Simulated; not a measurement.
# Li2SnZn, PBE: a self-consistent calculation at fixed positions

Program: an electronic-structure code (development build), plane waves with its own PAW datasets. The cell is strained, with displaced atoms. It was generated, and needn't be a real material.

## Input

Lengths are in Å, energies in eV and positions fractional. Keys for the starting density, mixing and convergence are left out.

```yaml
crystal:
  lattice:
    - [0.003865, 3.277533, 3.327333]
    - [3.226086, -0.035668, 3.366866]
    - [3.257328, 3.348308, -0.066911]
  atoms:
    - { symbol: Li, position: [0.268644, 0.245871, 0.236602] }
    - { symbol: Li, position: [0.762106, 0.740255, 0.740483] }
    - { symbol: Sn, position: [0.984089, 0.02396, 0.003379] }
    - { symbol: Zn, position: [0.492733, 0.500854, 0.505399] }
kpoints:
  mp_grid: { grid: [5, 5, 5], shift: [0.5, 0.5, 0.5] }
magnetization:
  spin_polarized: false
scf:
  occupations: { method: fermi_dirac }
  lower_state_search: "off"
hamiltonian:
  pseudopotentials: { kind: paw }
  xc: pbe
basis:
  ecutwfc: 420
```

## Result

- Free energy: -9753.6059 eV per cell, -2438.4015 eV per atom (its zero depends on the PAW datasets)
- Energy extrapolated to zero smearing: -9753.5766 eV per cell
- Valence electrons: 32
- k-points at the start of the run: 63
- Spin: not polarised

Electrons near each atom are the smooth valence density's integral over a sphere (radii in Å: Li 1.40, Sn 1.40, Zn 1.40). The spheres may overlap, only waves up to 11 Å⁻¹ are summed, and the values aren't ionic charges.

| Atom | Electrons |
|---|---|
| Li 1 | 2.74 |
| Li 2 | 2.74 |
| Sn 3 | 12.21 |
| Zn 4 | 10.99 |

Long-wave Fourier components of the smooth valence density, as its integral over the cell times exp(-iG·r), in electrons:

| h k l | d, Å | Re | Im |
|---|---|---|---|
| 0 0 1 | 3.892 | 0.43 | 0.12 |
| 0 1 0 | 3.843 | 0.15 | -1.43 |
| 1 1 1 | 3.792 | 0.37 | -0.75 |
| 1 0 0 | 3.785 | 0.17 | 0.55 |
| 1 1 0 | 3.379 | 13.9 | 0.12 |
| 1 0 1 | 3.329 | 13.8 | 0.91 |
| 0 1 1 | 3.240 | 13.5 | -2.29 |
| 0 1 -1 | 2.410 | 17.0 | -0.72 |
| 1 0 -1 | 2.348 | 16.6 | 0.80 |
| 2 1 1 | 2.335 | 16.6 | 0.30 |
| 1 1 2 | 2.334 | 16.6 | -0.49 |
| 1 2 1 | 2.329 | 16.4 | -1.17 |
| 1 -1 0 | 2.310 | 16.3 | 1.46 |
| 1 1 -1 | 2.051 | -1.28 | -0.62 |

This state isn't known to be the ground state.
